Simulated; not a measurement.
# O6Ti2La2, r2SCAN +U: a self-consistent calculation at fixed positions

Program: an electronic-structure code (development build), plane waves with its own PAW datasets. The cell matches entry 4124868 of the Crystallography Open Database, at 0.984 times its volume per atom.

## Input

Lengths are in Å, energies in eV and positions fractional. Keys for the starting density, mixing and convergence are left out.

```yaml
crystal:
  lattice:
    - [3.89831954, 0.0, 3.89831954]
    - [0.0, 3.89831954, 0.0]
    - [3.89831954, 0.0, -3.89831954]
  atoms:
    - { symbol: O, position: [0.25, 0.5, 0.25] }
    - { symbol: O, position: [0.75, 0.5, 0.75] }
    - { symbol: O, position: [0.25, 0.5, 0.75] }
    - { symbol: O, position: [0.75, 0.5, 0.25] }
    - { symbol: O, position: [0.0, 0.0, 0.5] }
    - { symbol: O, position: [0.5, 0.0, 0.0] }
    - { symbol: Ti, position: [0.0, 0.5, 0.5] }
    - { symbol: Ti, position: [0.5, 0.5, 0.0] }
    - { symbol: La, position: [0.0, 0.0, 0.0] }
    - { symbol: La, position: [0.5, 0.0, 0.5] }
kpoints:
  mp_grid: { grid: [3, 5, 3], shift: [0.0, 0.0, 0.0] }
magnetization:
  spin_polarized: true
scf:
  occupations: { method: gaussian, width: 0.0527 }
hamiltonian:
  pseudopotentials: { kind: paw }
  xc: r2scan
  hubbard: { projectors: atomic, sites: [{ species: Ti, l: d, u_eff: 3.04 }] }
total_charge: 2
basis:
  ecutwfc: 500
```

## Result

- Free energy: -20992.5399 eV per cell, -2099.2540 eV per atom (its zero depends on the PAW datasets)
- Energy extrapolated to zero smearing: -20992.5399 eV per cell
- Valence electrons: 80
- k-points at the start of the run: 9
- Spin: collinear, with every site's spin moment under 0.01 μB

Electrons near each atom are the smooth valence density's integral over a sphere (radii in Å: O 0.95, Ti 1.40, La 1.40). The spheres may overlap, only waves up to 11 Å⁻¹ are summed, and the values aren't ionic charges.

| Atom | Electrons |
|---|---|
| O 1 | 5.75 |
| O 2 | 5.75 |
| O 3 | 5.75 |
| O 4 | 5.75 |
| O 5 | 5.75 |
| O 6 | 5.75 |
| Ti 7 | 11.89 |
| Ti 8 | 11.89 |
| La 9 | 7.93 |
| La 10 | 7.93 |

Long-wave Fourier components of the smooth valence density, as its integral over the cell times exp(-iG·r), in electrons:

| h k l | d, Å | Re | Im |
|---|---|---|---|
| 0 1 0 | 3.898 | -15.8 | 0.00 |
| 1 0 1 | 3.898 | -15.8 | 0.00 |
| 1 0 -1 | 3.898 | -15.8 | 0.00 |
| 0 0 2 | 2.756 | 11.5 | 0.00 |
| 1 1 1 | 2.756 | 11.5 | 0.00 |
| 1 1 -1 | 2.756 | 11.5 | 0.00 |
| 1 -1 1 | 2.756 | 11.5 | 0.00 |
| 1 -1 -1 | 2.756 | 11.5 | 0.00 |
| 2 0 0 | 2.756 | 11.5 | 0.00 |
| 0 1 2 | 2.251 | 14.6 | 0.00 |
| 0 1 -2 | 2.251 | 14.6 | 0.00 |
| 2 1 0 | 2.251 | 14.6 | 0.00 |
| 2 -1 0 | 2.251 | 14.6 | 0.00 |
| 0 2 0 | 1.949 | 29.3 | 0.00 |

This state isn't known to be the ground state.
